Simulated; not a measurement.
# Co4Sn12, r2SCAN: a self-consistent calculation at fixed positions

Program: an electronic-structure code (development build), plane waves with its own PAW datasets. The cell is a known structure type with other elements put in, at an estimated volume. It was generated, and needn't be a real material.

## Input

Lengths are in Å, energies in eV and positions fractional. Keys for the starting density, mixing and convergence are left out.

```yaml
crystal:
  lattice:
    - [6.935789, 0.0, 0.0]
    - [0.0, 6.935789, 0.0]
    - [0.0, 0.0, 6.935789]
  atoms:
    - { symbol: Co, position: [0.353, 0.147, 0.25] }
    - { symbol: Co, position: [0.147, 0.647, 0.75] }
    - { symbol: Co, position: [0.647, 0.853, 0.25] }
    - { symbol: Co, position: [0.853, 0.353, 0.75] }
    - { symbol: Sn, position: [0.0, 0.0, 0.25] }
    - { symbol: Sn, position: [0.0, 0.0, 0.75] }
    - { symbol: Sn, position: [0.5, 0.5, 0.75] }
    - { symbol: Sn, position: [0.5, 0.5, 0.25] }
    - { symbol: Sn, position: [0.153, 0.347, 0.0] }
    - { symbol: Sn, position: [0.347, 0.847, 0.0] }
    - { symbol: Sn, position: [0.847, 0.653, 0.0] }
    - { symbol: Sn, position: [0.653, 0.153, 0.0] }
    - { symbol: Sn, position: [0.347, 0.847, 0.5] }
    - { symbol: Sn, position: [0.153, 0.347, 0.5] }
    - { symbol: Sn, position: [0.653, 0.153, 0.5] }
    - { symbol: Sn, position: [0.847, 0.653, 0.5] }
kpoints:
  mp_grid: { grid: [3, 3, 3], shift: [0.0, 0.0, 0.0] }
magnetization:
  spin_polarized: false
scf:
  occupations: { method: fermi_dirac }
  lower_state_search: "off"
hamiltonian:
  pseudopotentials: { kind: paw }
  xc: r2scan
basis:
  ecutwfc: 500
```

## Result

- Free energy: -92984.3518 eV per cell, -5811.5220 eV per atom (its zero depends on the PAW datasets)
- Energy extrapolated to zero smearing: -92984.1318 eV per cell
- Valence electrons: 236
- k-points at the start of the run: 6
- Spin: not polarised

Electrons near each atom are the smooth valence density's integral over a sphere (radii in Å: Co 1.39, Sn 1.40). The spheres may overlap, only waves up to 11 Å⁻¹ are summed, and the values aren't ionic charges.

| Atom | Electrons |
|---|---|
| Co 1 | 16.81 |
| Co 2 | 16.81 |
| Co 3 | 16.81 |
| Co 4 | 16.81 |
| Sn 5 | 12.33 |
| Sn 6 | 12.33 |
| Sn 7 | 12.33 |
| Sn 8 | 12.33 |
| Sn 9 | 12.30 |
| Sn 10 | 12.30 |
| Sn 11 | 12.30 |
| Sn 12 | 12.30 |
| Sn 13 | 12.30 |
| Sn 14 | 12.30 |
| Sn 15 | 12.30 |
| Sn 16 | 12.30 |

Long-wave Fourier components of the smooth valence density, as its integral over the cell times exp(-iG·r), in electrons:

| h k l | d, Å | Re | Im |
|---|---|---|---|
| 0 1 1 | 4.904 | 0.00 | -36.4 |
| 0 1 -1 | 4.904 | 0.00 | 36.4 |
| 1 0 1 | 4.904 | 0.00 | 36.4 |
| 1 0 -1 | 4.904 | 0.00 | -36.4 |
| 1 1 0 | 4.904 | -6.67 | 0.00 |
| 1 -1 0 | 4.904 | -6.67 | 0.00 |
| 1 1 1 | 4.004 | 0.00 | 36.4 |
| 1 1 -1 | 4.004 | 0.00 | -36.4 |
| 1 -1 1 | 4.004 | 0.00 | -36.4 |
| 1 -1 -1 | 4.004 | 0.00 | 36.4 |
| 0 0 2 | 3.468 | -17.8 | 0.00 |
| 0 2 0 | 3.468 | -3.53 | 0.00 |
| 2 0 0 | 3.468 | -3.53 | 0.00 |
| 1 2 0 | 3.102 | 11.9 | 0.00 |

This state isn't known to be the ground state.
